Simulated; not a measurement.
# Au6Mo6Na2, a composed functional: a self-consistent calculation at fixed positions

Program: an electronic-structure code (development build), plane waves with its own PAW datasets. The cell is a known structure type with other elements put in, then strained and with its atoms displaced. It was generated, and needn't be a real material.

## Input

Lengths are in Å, energies in eV and positions fractional. Keys for the starting density, mixing and convergence are left out.

```yaml
crystal:
  lattice:
    - [4.183257, -0.017079, 0.082086]
    - [-0.028061, 6.696167, -0.047186]
    - [0.163251, -0.057117, 8.246157]
  atoms:
    - { symbol: Au, position: [0.233889, 0.250479, 0.063273] }
    - { symbol: Au, position: [0.737945, 0.754403, 0.931542] }
    - { symbol: Au, position: [0.253538, 0.547339, 0.574325] }
    - { symbol: Au, position: [0.250501, 0.958649, 0.571434] }
    - { symbol: Au, position: [0.741943, 0.458032, 0.42935] }
    - { symbol: Au, position: [0.777989, 0.035483, 0.422436] }
    - { symbol: Mo, position: [0.235369, 0.232771, 0.392078] }
    - { symbol: Mo, position: [0.740112, 0.746733, 0.606988] }
    - { symbol: Mo, position: [0.251275, 0.561736, 0.874388] }
    - { symbol: Mo, position: [0.23189, 0.952047, 0.87469] }
    - { symbol: Mo, position: [0.743703, 0.443243, 0.111942] }
    - { symbol: Mo, position: [0.749939, 0.045821, 0.115424] }
    - { symbol: Na, position: [0.251276, 0.752563, 0.254541] }
    - { symbol: Na, position: [0.747207, 0.229736, 0.72742] }
kpoints:
  mp_grid: { grid: [4, 3, 3], shift: [0.5, 0.0, 0.5] }
magnetization:
  spin_polarized: false
scf:
  occupations: { method: fermi_dirac, width: 0.0138 }
  lower_state_search: "off"
hamiltonian:
  pseudopotentials: { kind: paw }
  xc: { exchange: r2scan, correlation: pbe }
basis:
  ecutwfc: 500
```

## Result

- Free energy: -111732.6750 eV per cell, -7980.9054 eV per atom (its zero depends on the PAW datasets)
- Energy extrapolated to zero smearing: -111732.6715 eV per cell
- Valence electrons: 216
- k-points at the start of the run: 18
- Spin: not polarised

Electrons near each atom are the smooth valence density's integral over a sphere (radii in Å: Au 1.40, Mo 1.40, Na 1.40). The spheres may overlap, only waves up to 11 Å⁻¹ are summed, and the values aren't ionic charges.

| Atom | Electrons |
|---|---|
| Au 1 | 18.57 |
| Au 2 | 18.63 |
| Au 3 | 18.63 |
| Au 4 | 18.68 |
| Au 5 | 18.56 |
| Au 6 | 18.68 |
| Mo 7 | 13.17 |
| Mo 8 | 13.21 |
| Mo 9 | 12.92 |
| Mo 10 | 12.97 |
| Mo 11 | 12.86 |
| Mo 12 | 12.94 |
| Na 13 | 8.44 |
| Na 14 | 8.47 |

Long-wave Fourier components of the smooth valence density, as its integral over the cell times exp(-iG·r), in electrons:

| h k l | d, Å | Re | Im |
|---|---|---|---|
| 0 0 1 | 8.241 | -14.9 | 1.53 |
| 0 1 0 | 6.696 | 3.65 | 1.81 |
| 0 1 -1 | 5.232 | 28.4 | 0.35 |
| 0 1 1 | 5.162 | -29.0 | -1.26 |
| 1 0 0 | 4.181 | 2.62 | -0.11 |
| 0 0 2 | 4.120 | 47.2 | -0.53 |
| 1 0 1 | 3.789 | 12.3 | -1.77 |
| 1 0 -1 | 3.671 | -13.1 | 2.21 |
| 1 -1 0 | 3.559 | 9.32 | 3.52 |
| 1 1 0 | 3.534 | -0.09 | -3.87 |
| 0 1 -2 | 3.531 | 4.11 | -3.28 |
| 0 1 2 | 3.488 | -6.67 | 1.00 |
| 0 2 0 | 3.348 | 14.8 | -3.05 |
| 1 -1 1 | 3.317 | 12.5 | 0.70 |

This state isn't known to be the ground state.
